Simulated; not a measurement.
# S3I2, a composed functional: a self-consistent calculation at fixed positions

Program: an electronic-structure code (development build), plane waves with its own PAW datasets. The cell is a crystal's, with a point defect. It was generated, and needn't be a real material.

## Input

Lengths are in Å, energies in eV and positions fractional. Keys for the starting density, mixing and convergence are left out.

```yaml
crystal:
  lattice:
    - [4.330855, 0.010587, -0.022894]
    - [0.010587, 4.252627, 0.062419]
    - [-0.04671, 0.12735, 8.578303]
  atoms:
    - { symbol: S, position: [0.042614, 0.007878, 0.994917] }
    - { symbol: S, position: [0.526317, 0.536058, 0.003674] }
    - { symbol: S, position: [0.102246, 0.470076, 0.347398] }
    - { symbol: I, position: [0.499355, 0.971143, 0.275125] }
    - { symbol: I, position: [0.974505, 0.433059, 0.712327] }
kpoints:
  mp_grid: { grid: [4, 4, 2], shift: [0.0, 0.5, 0.5] }
magnetization:
  spin_polarized: false
scf:
  occupations: { method: cold, width: 0.0598 }
  lower_state_search: "off"
hamiltonian:
  pseudopotentials: { kind: paw }
  xc:
    exchange: { pbe: { weight: 1.0, kappa: 0.544, mu: 0.2749 } }
    correlation: lda
basis:
  ecutwfc: 420
```

## Result

- Free energy: -17993.2906 eV per cell, -3598.6581 eV per atom (its zero depends on the PAW datasets)
- Energy extrapolated to zero smearing: -17993.2900 eV per cell
- Valence electrons: 52
- k-points at the start of the run: 16
- Spin: not polarised

Electrons near each atom are the smooth valence density's integral over a sphere (radii in Å: S 1.32, I 1.40). The spheres may overlap, only waves up to 11 Å⁻¹ are summed, and the values aren't ionic charges.

| Atom | Electrons |
|---|---|
| S 1 | 4.87 |
| S 2 | 4.87 |
| S 3 | 4.97 |
| I 4 | 14.86 |
| I 5 | 14.89 |

Long-wave Fourier components of the smooth valence density, as its integral over the cell times exp(-iG·r), in electrons:

| h k l | d, Å | Re | Im |
|---|---|---|---|
| 0 0 1 | 8.575 | 1.52 | -4.49 |
| 1 0 0 | 4.331 | 3.00 | -0.80 |
| 0 0 2 | 4.288 | -17.0 | 1.78 |
| 0 1 0 | 4.251 | -2.92 | -2.97 |
| 1 0 -1 | 3.883 | 0.99 | -20.9 |
| 0 1 1 | 3.854 | 9.21 | -17.4 |
| 1 0 1 | 3.849 | -6.24 | 21.6 |
| 0 1 -1 | 3.765 | -3.49 | 20.8 |
| 0 1 2 | 3.064 | -2.39 | 7.82 |
| 1 0 -2 | 3.063 | -2.48 | 4.40 |
| 1 1 0 | 3.042 | -16.0 | -8.09 |
| 1 0 2 | 3.030 | 2.20 | -6.64 |
| 1 -1 0 | 3.026 | -16.3 | 5.94 |
| 0 1 -2 | 2.975 | 1.82 | -2.63 |

This state isn't known to be the ground state.
